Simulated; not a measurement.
# KTbSe2, PBE: a self-consistent calculation at fixed positions

Program: an electronic-structure code (development build), plane waves with its own PAW datasets. The cell is a known structure type with other elements put in, at an estimated volume. It was generated, and needn't be a real material.

## Input

Lengths are in Å, energies in eV and positions fractional. Keys for the starting density, mixing and convergence are left out.

```yaml
crystal:
  lattice:
    - [2.131658, 3.692137, 0.0]
    - [-2.131658, 3.692137, 0.0]
    - [0.0, -2.461425, 7.554563]
  atoms:
    - { symbol: K, position: [0.0, 0.0, 0.0] }
    - { symbol: Tb, position: [0.5, 0.5, 0.5] }
    - { symbol: Se, position: [0.2352, 0.2352, 0.7056] }
    - { symbol: Se, position: [0.7648, 0.7648, 0.2944] }
kpoints:
  mp_grid: { grid: [5, 5, 3], shift: [0.0, 0.0, 0.5] }
magnetization:
  spin_polarized: false
scf:
  occupations: { method: fermi_dirac }
  lower_state_search: "off"
hamiltonian:
  pseudopotentials: { kind: paw }
  xc: pbe
basis:
  ecutwfc: 420
```

## Result

- Free energy: -22421.2538 eV per cell, -5605.3134 eV per atom (its zero depends on the PAW datasets)
- Energy extrapolated to zero smearing: -22420.8429 eV per cell
- Valence electrons: 60
- k-points at the start of the run: 24
- Spin: not polarised

Electrons near each atom are the smooth valence density's integral over a sphere (radii in Å: K 1.40, Tb 1.40, Se 1.40). The spheres may overlap, only waves up to 11 Å⁻¹ are summed, and the values aren't ionic charges.

| Atom | Electrons |
|---|---|
| K 1 | 7.84 |
| Tb 2 | 16.75 |
| Se 3 | 15.06 |
| Se 4 | 15.06 |

Long-wave Fourier components of the smooth valence density, as its integral over the cell times exp(-iG·r), in electrons:

| h k l | d, Å | Re | Im |
|---|---|---|---|
| 0 0 1 | 7.555 | -17.5 | 0.00 |
| 0 0 2 | 3.777 | -1.69 | 0.00 |
| 1 0 0 | 3.644 | -5.01 | 0.00 |
| 0 1 0 | 3.644 | -5.01 | 0.00 |
| 1 1 -1 | 3.644 | -5.01 | 0.00 |
| 1 0 -1 | 3.510 | -4.97 | 0.00 |
| 0 1 -1 | 3.510 | -4.97 | 0.00 |
| 1 1 0 | 3.510 | -4.97 | 0.00 |
| 1 0 1 | 3.093 | 37.8 | 0.00 |
| 0 1 1 | 3.093 | 37.8 | 0.00 |
| 1 1 -2 | 3.093 | 37.8 | 0.00 |
| 0 1 -2 | 2.863 | 3.12 | 0.00 |
| 1 0 -2 | 2.863 | 3.12 | 0.00 |
| 1 1 1 | 2.863 | 3.12 | 0.00 |

This state isn't known to be the ground state.
